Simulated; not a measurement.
# O8TaRb3, PBE: a self-consistent calculation at fixed positions

Program: an electronic-structure code (development build), plane waves with its own PAW datasets. The cell is strained, with displaced atoms. It was generated, and needn't be a real material.

## Input

Lengths are in Å, energies in eV and positions fractional. Keys for the starting density, mixing and convergence are left out.

```yaml
crystal:
  lattice:
    - [-3.554736, 3.523064, 4.083883]
    - [3.55718, -3.51935, 4.082772]
    - [3.583277, 3.547891, -4.080634]
  atoms:
    - { symbol: O, position: [0.340349, 0.346859, 0.273791] }
    - { symbol: O, position: [0.654658, 0.928551, 0.986883] }
    - { symbol: O, position: [0.075459, 0.069438, 0.736889] }
    - { symbol: O, position: [0.931628, 0.658163, 0.004256] }
    - { symbol: Ta, position: [0.002975, 0.003903, 0.005765] }
    - { symbol: Rb, position: [0.493132, 0.494673, 0.995161] }
    - { symbol: O, position: [0.271373, 0.273647, 0.429855] }
    - { symbol: O, position: [0.728233, 0.157157, 0.002616] }
    - { symbol: O, position: [0.856578, 0.855876, 0.580044] }
    - { symbol: O, position: [0.152055, 0.728171, 0.996941] }
    - { symbol: Rb, position: [0.745427, 0.248351, 0.498476] }
    - { symbol: Rb, position: [0.244073, 0.738729, 0.493228] }
kpoints:
  mp_grid: { grid: [4, 4, 4], shift: [0.5, 0.0, 0.0] }
magnetization:
  spin_polarized: false
scf:
  occupations: { method: fermi_dirac }
  lower_state_search: "off"
hamiltonian:
  pseudopotentials: { kind: paw }
  xc: pbe
basis:
  ecutwfc: 420
```

## Result

- Free energy: -24269.1541 eV per cell, -2022.4295 eV per atom (its zero depends on the PAW datasets)
- Energy extrapolated to zero smearing: -24269.1540 eV per cell
- Valence electrons: 88
- k-points at the start of the run: 32
- Spin: not polarised

Electrons near each atom are the smooth valence density's integral over a sphere (radii in Å: O 0.95, Ta 1.40, Rb 1.40). The spheres may overlap, only waves up to 11 Å⁻¹ are summed, and the values aren't ionic charges.

| Atom | Electrons |
|---|---|
| O 1 | 5.70 |
| O 2 | 5.76 |
| O 3 | 5.81 |
| O 4 | 5.72 |
| Ta 5 | 11.15 |
| Rb 6 | 7.48 |
| O 7 | 5.68 |
| O 8 | 5.74 |
| O 9 | 5.78 |
| O 10 | 5.70 |
| Rb 11 | 7.49 |
| Rb 12 | 7.51 |

Long-wave Fourier components of the smooth valence density, as the integral over the cell of the density times exp(-iG·r), in electrons:

| h k l | d, Å | Re | Im |
|---|---|---|---|
| 0 1 0 | 5.377 | 11.3 | -0.56 |
| 1 0 -1 | 5.374 | 11.9 | 0.47 |
| 1 0 0 | 5.348 | 12.1 | -0.96 |
| 0 1 -1 | 5.343 | 12.1 | -0.57 |
| 0 0 1 | 5.045 | 13.8 | 0.18 |
| 1 -1 0 | 5.004 | 13.4 | 0.13 |
| 1 1 -1 | 4.083 | 0.29 | -0.57 |
| 1 -1 -1 | 3.570 | 3.08 | -0.60 |
| 1 -1 1 | 3.535 | 2.95 | 0.20 |
| 1 1 0 | 3.175 | 14.6 | 17.6 |
| 1 1 -2 | 3.172 | 14.0 | 17.6 |
| 2 0 -1 | 3.164 | 13.8 | -16.4 |
| 0 2 -1 | 3.163 | 14.1 | -16.6 |
| 0 1 1 | 2.978 | -1.10 | 15.3 |

This state isn't known to be the ground state.
